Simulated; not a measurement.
# C2OH, a composed functional: a self-consistent calculation at fixed positions

Program: an electronic-structure code (development build), plane waves with its own PAW datasets. The system is an isolated atom, molecule or cluster in a periodic box.

## Input

Lengths are in Å, energies in eV and positions fractional. Keys for the starting density, mixing and convergence are left out.

```yaml
crystal:
  lattice:
    - [11.201354, 0.0, 0.0]
    - [0.0, 9.464771, 0.0]
    - [0.0, 0.0, 9.15806]
  atoms:
    - { symbol: C, position: [0.461874082, 0.501983845, 0.486540314] }
    - { symbol: O, position: [0.375560267, 0.419173496, 0.49243137] }
    - { symbol: C, position: [0.571696498, 0.580826504, 0.458330092], spin: 1.0 }
    - { symbol: H, position: [0.624439733, 0.56402838, 0.541669908] }
kpoints:
  mp_grid: { grid: [1, 1, 1], shift: [0.0, 0.0, 0.0] }
magnetization:
  spin_polarized: true
scf:
  occupations: { method: gaussian, width: 0.0101 }
hamiltonian:
  pseudopotentials: { kind: paw }
  xc: { exchange: b88, correlation: lda }
basis:
  ecutwfc: 420
```

## Result

- Free energy: -1102.4916 eV per cell, -275.6229 eV per atom (its zero depends on the PAW datasets)
- Energy extrapolated to zero smearing: -1102.4916 eV per cell
- Valence electrons: 15
- k-points at the start of the run: 1
- Spin: collinear
- Total spin moment of the cell: about 1.0 μB

Electrons near each atom are the smooth valence density's integral over a sphere (radii in Å: C 1.06, O 0.95, H 0.66). The spheres may overlap, only waves up to 11 Å⁻¹ are summed, and the values aren't ionic charges. The spin moments are the program's own, from other spheres that don't overlap.

| Atom | Electrons | Spin moment, μB |
|---|---|---|
| C 1 | 4.58 | 0.02 |
| O 2 | 5.79 | 0.12 |
| C 3 | 4.04 | 0.10 |
| H 4 | 1.01 | 0.00 |

Long-wave Fourier components of the smooth valence density, as its integral over the cell times exp(-iG·r), in electrons:

| h k l | d, Å | Re | Im |
|---|---|---|---|
| 1 0 0 | 11.201 | -12.0 | -2.71 |
| 0 1 0 | 9.465 | -12.9 | -0.56 |
| 0 0 1 | 9.158 | -14.0 | -1.44 |
| 1 1 0 | 7.229 | 7.31 | 2.42 |
| 1 -1 0 | 7.229 | 13.4 | 2.35 |
| 1 0 1 | 7.090 | 11.2 | 3.95 |
| 1 0 -1 | 7.090 | 11.1 | 1.48 |
| 0 1 1 | 6.582 | 12.4 | 1.87 |
| 0 1 -1 | 6.582 | 11.7 | -0.50 |
| 1 1 1 | 5.675 | -7.13 | -3.30 |
| 1 1 -1 | 5.675 | -6.46 | -1.77 |
| 1 -1 1 | 5.675 | -12.2 | -3.50 |
| 1 -1 -1 | 5.675 | -12.8 | -0.93 |
| 2 0 0 | 5.601 | 5.03 | 3.39 |

This state isn't known to be the ground state.
